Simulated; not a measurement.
# NaSn2As2, r2SCAN: a self-consistent calculation at fixed positions

Program: an electronic-structure code (development build), plane waves with its own PAW datasets. The cell is strained, with displaced atoms. It was generated, and needn't be a real material.

## Input

Lengths are in Å, energies in eV and positions fractional. Keys for the starting density, mixing and convergence are left out.

```yaml
crystal:
  lattice:
    - [4.013331, 0.168942, -0.088005]
    - [-1.860357, 3.471907, 0.042552]
    - [-2.159866, 1.097139, 8.985126]
  atoms:
    - { symbol: Na, position: [0.960267, 0.965169, 0.969186] }
    - { symbol: Sn, position: [0.254901, 0.803199, 0.600577] }
    - { symbol: Sn, position: [0.841628, 0.273268, 0.376571] }
    - { symbol: As, position: [0.368447, 0.668724, 0.22199] }
    - { symbol: As, position: [0.623473, 0.388931, 0.773828] }
kpoints:
  mp_grid: { grid: [5, 5, 2], shift: [0.0, 0.5, 0.0] }
magnetization:
  spin_polarized: false
scf:
  occupations: { method: fermi_dirac }
  lower_state_search: "off"
hamiltonian:
  pseudopotentials: { kind: paw }
  xc: r2scan
basis:
  ecutwfc: 500
```

## Result

- Free energy: -23295.9251 eV per cell, -4659.1850 eV per atom (its zero depends on the PAW datasets)
- Energy extrapolated to zero smearing: -23295.8995 eV per cell
- Valence electrons: 67
- k-points at the start of the run: 26
- Spin: not polarised

Electrons near each atom are the smooth valence density's integral over a sphere (radii in Å: Na 1.40, Sn 1.40, As 1.40). The spheres may overlap, only waves up to 11 Å⁻¹ are summed, and the values aren't ionic charges.

| Atom | Electrons |
|---|---|
| Na 1 | 8.29 |
| Sn 2 | 12.20 |
| Sn 3 | 12.25 |
| As 4 | 14.05 |
| As 5 | 14.04 |

Long-wave Fourier components of the smooth valence density, as the integral over the cell of the density times exp(-iG·r), in electrons:

| h k l | d, Å | Re | Im |
|---|---|---|---|
| 0 0 1 | 8.935 | -6.72 | 0.30 |
| 0 0 2 | 4.468 | -12.9 | 2.75 |
| 1 0 0 | 3.564 | -3.94 | -0.14 |
| 1 0 -1 | 3.525 | 6.07 | 6.08 |
| 0 1 0 | 3.515 | -5.41 | 3.66 |
| 0 1 1 | 3.431 | 7.85 | 2.58 |
| 1 -1 -1 | 3.356 | -5.90 | -6.43 |
| 1 -1 0 | 3.236 | -11.6 | 0.71 |
| 0 1 -1 | 3.132 | -1.67 | 0.69 |
| 1 0 1 | 3.131 | -4.16 | 0.64 |
| 1 -1 -2 | 3.056 | 5.19 | -3.80 |
| 1 0 -2 | 3.053 | 39.6 | -8.01 |
| 0 0 3 | 2.978 | 4.16 | 5.00 |
| 0 1 2 | 2.961 | 38.2 | -0.40 |

This state isn't known to be the ground state.
